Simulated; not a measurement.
# N8Zn4Sn4, r2SCAN: a self-consistent calculation at fixed positions

Program: an electronic-structure code (development build), plane waves with its own PAW datasets. The cell is a known structure type with other elements put in, at an estimated volume. It was generated, and needn't be a real material.

## Input

Lengths are in Å, energies in eV and positions fractional. Keys for the starting density, mixing and convergence are left out.

```yaml
crystal:
  lattice:
    - [5.811743, 0.0, 0.0]
    - [0.0, 6.863484, 0.0]
    - [0.0, 0.0, 5.534689]
  atoms:
    - { symbol: "N", position: [0.07, 0.115, 0.365] }
    - { symbol: "N", position: [0.93, 0.885, 0.865] }
    - { symbol: "N", position: [0.43, 0.615, 0.865] }
    - { symbol: "N", position: [0.57, 0.385, 0.365] }
    - { symbol: Zn, position: [0.083, 0.62, 0.0] }
    - { symbol: Zn, position: [0.917, 0.38, 0.5] }
    - { symbol: Zn, position: [0.417, 0.12, 0.5] }
    - { symbol: Zn, position: [0.583, 0.88, 0.0] }
    - { symbol: Sn, position: [0.083, 0.125, 0.0] }
    - { symbol: Sn, position: [0.917, 0.875, 0.5] }
    - { symbol: Sn, position: [0.417, 0.625, 0.5] }
    - { symbol: Sn, position: [0.583, 0.375, 0.0] }
    - { symbol: "N", position: [0.095, 0.64, 0.385] }
    - { symbol: "N", position: [0.905, 0.36, 0.885] }
    - { symbol: "N", position: [0.405, 0.14, 0.885] }
    - { symbol: "N", position: [0.595, 0.86, 0.385] }
kpoints:
  mp_grid: { grid: [3, 3, 3], shift: [0.0, 0.0, 0.0] }
magnetization:
  spin_polarized: false
scf:
  occupations: { method: fermi_dirac, width: 0.0277 }
  lower_state_search: "off"
hamiltonian:
  pseudopotentials: { kind: paw }
  xc: r2scan
basis:
  ecutwfc: 500
```

## Result

- Free energy: -40535.9839 eV per cell, -2533.4990 eV per atom (its zero depends on the PAW datasets)
- Energy extrapolated to zero smearing: -40535.9839 eV per cell
- Valence electrons: 144
- k-points at the start of the run: 8
- Spin: not polarised

Electrons near each atom are the smooth valence density's integral over a sphere (radii in Å: N 1.02, Zn 1.40, Sn 1.40). The spheres may overlap, only waves up to 11 Å⁻¹ are summed, and the values aren't ionic charges.

| Atom | Electrons |
|---|---|
| N 1 | 4.97 |
| N 2 | 4.97 |
| N 3 | 4.97 |
| N 4 | 4.97 |
| Zn 5 | 11.34 |
| Zn 6 | 11.34 |
| Zn 7 | 11.34 |
| Zn 8 | 11.34 |
| Sn 9 | 12.88 |
| Sn 10 | 12.88 |
| Sn 11 | 12.88 |
| Sn 12 | 12.88 |
| N 13 | 5.00 |
| N 14 | 5.00 |
| N 15 | 5.00 |
| N 16 | 5.00 |

Long-wave Fourier components of the smooth valence density, as its integral over the cell times exp(-iG·r), in electrons:

| h k l | d, Å | Re | Im |
|---|---|---|---|
| 1 1 0 | 4.435 | 3.06 | 0.00 |
| 1 -1 0 | 4.435 | 3.06 | 0.00 |
| 0 1 1 | 4.308 | 0.23 | -4.49 |
| 0 1 -1 | 4.308 | -0.23 | -4.49 |
| 1 1 1 | 3.461 | -0.09 | -0.46 |
| 1 1 -1 | 3.461 | 0.09 | -0.46 |
| 1 -1 1 | 3.461 | -0.09 | -0.46 |
| 1 -1 -1 | 3.461 | 0.09 | -0.46 |
| 0 2 0 | 3.432 | 1.29 | 0.00 |
| 1 2 0 | 2.955 | -46.2 | 0.00 |
| 1 -2 0 | 2.955 | 46.2 | 0.00 |
| 2 0 0 | 2.906 | 46.5 | 0.00 |
| 0 0 2 | 2.767 | 62.5 | 26.2 |
| 2 1 0 | 2.676 | 3.59 | 0.00 |

This state isn't known to be the ground state.
